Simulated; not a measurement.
# Cl12Bi4, r2SCAN: a self-consistent calculation at fixed positions

Program: an electronic-structure code (development build), plane waves with its own PAW datasets. The cell is strained, with displaced atoms. It was generated, and needn't be a real material.

## Input

Lengths are in Å, energies in eV and positions fractional. Keys for the starting density, mixing and convergence are left out.

```yaml
crystal:
  lattice:
    - [7.603457, 0.122574, -0.498975]
    - [0.146385, 8.988448, 0.158508]
    - [-0.408548, 0.108671, 6.127252]
  atoms:
    - { symbol: Cl, position: [0.085462, 0.739731, 0.37506] }
    - { symbol: Cl, position: [0.517601, 0.743189, 0.169406] }
    - { symbol: Cl, position: [0.437498, 0.260242, 0.841566] }
    - { symbol: Cl, position: [0.941919, 0.267567, 0.707021] }
    - { symbol: Cl, position: [0.159596, 0.933081, 0.883555] }
    - { symbol: Cl, position: [0.698576, 0.944301, 0.645821] }
    - { symbol: Cl, position: [0.275165, 0.414529, 0.365478] }
    - { symbol: Cl, position: [0.768224, 0.39265, 0.203549] }
    - { symbol: Bi, position: [0.968525, 0.734268, 0.996362] }
    - { symbol: Bi, position: [0.500441, 0.772212, 0.536051] }
    - { symbol: Bi, position: [0.57814, 0.222398, 0.504901] }
    - { symbol: Bi, position: [0.06654, 0.242893, 0.040258] }
    - { symbol: Cl, position: [0.1468, 0.570894, 0.823575] }
    - { symbol: Cl, position: [0.684873, 0.591346, 0.688] }
    - { symbol: Cl, position: [0.315438, 0.098221, 0.319376] }
    - { symbol: Cl, position: [0.83701, 0.06448, 0.134162] }
kpoints:
  mp_grid: { grid: [3, 2, 3], shift: [0.0, 0.5, 0.0] }
magnetization:
  spin_polarized: false
scf:
  occupations: { method: fermi_dirac }
  lower_state_search: "off"
hamiltonian:
  pseudopotentials: { kind: paw }
  xc: r2scan
basis:
  ecutwfc: 500
```

## Result

- Free energy: -62658.6726 eV per cell, -3916.1670 eV per atom (its zero depends on the PAW datasets)
- Energy extrapolated to zero smearing: -62658.6726 eV per cell
- Valence electrons: 144
- k-points at the start of the run: 9
- Spin: not polarised

Electrons near each atom are the smooth valence density's integral over a sphere (radii in Å: Cl 1.28, Bi 1.40). The spheres may overlap, only waves up to 11 Å⁻¹ are summed, and the values aren't ionic charges.

| Atom | Electrons |
|---|---|
| Cl 1 | 6.28 |
| Cl 2 | 6.31 |
| Cl 3 | 6.23 |
| Cl 4 | 6.48 |
| Cl 5 | 6.25 |
| Cl 6 | 6.40 |
| Cl 7 | 6.22 |
| Cl 8 | 6.19 |
| Bi 9 | 12.80 |
| Bi 10 | 13.12 |
| Bi 11 | 12.59 |
| Bi 12 | 12.86 |
| Cl 13 | 6.29 |
| Cl 14 | 6.40 |
| Cl 15 | 6.32 |
| Cl 16 | 6.26 |

Long-wave Fourier components of the smooth valence density, as its integral over the cell times exp(-iG·r), in electrons:

| h k l | d, Å | Re | Im |
|---|---|---|---|
| 0 1 0 | 8.980 | 2.90 | -2.49 |
| 1 0 0 | 7.550 | 2.58 | 1.68 |
| 0 0 1 | 6.084 | 0.74 | 0.86 |
| 1 1 0 | 5.884 | -4.10 | 1.29 |
| 1 -1 0 | 5.679 | -2.63 | 2.01 |
| 0 1 1 | 5.130 | -4.94 | -2.59 |
| 1 0 -1 | 5.078 | 45.7 | -5.17 |
| 0 1 -1 | 4.949 | 4.05 | 0.47 |
| 0 2 0 | 4.490 | -40.1 | -3.47 |
| 1 0 1 | 4.457 | 34.2 | -7.90 |
| 1 -1 -1 | 4.435 | 11.3 | -3.82 |
| 1 1 -1 | 4.405 | 3.15 | 0.02 |
| 1 1 1 | 4.074 | -2.86 | -4.84 |
| 1 2 0 | 3.922 | 3.10 | -1.86 |

This state isn't known to be the ground state.
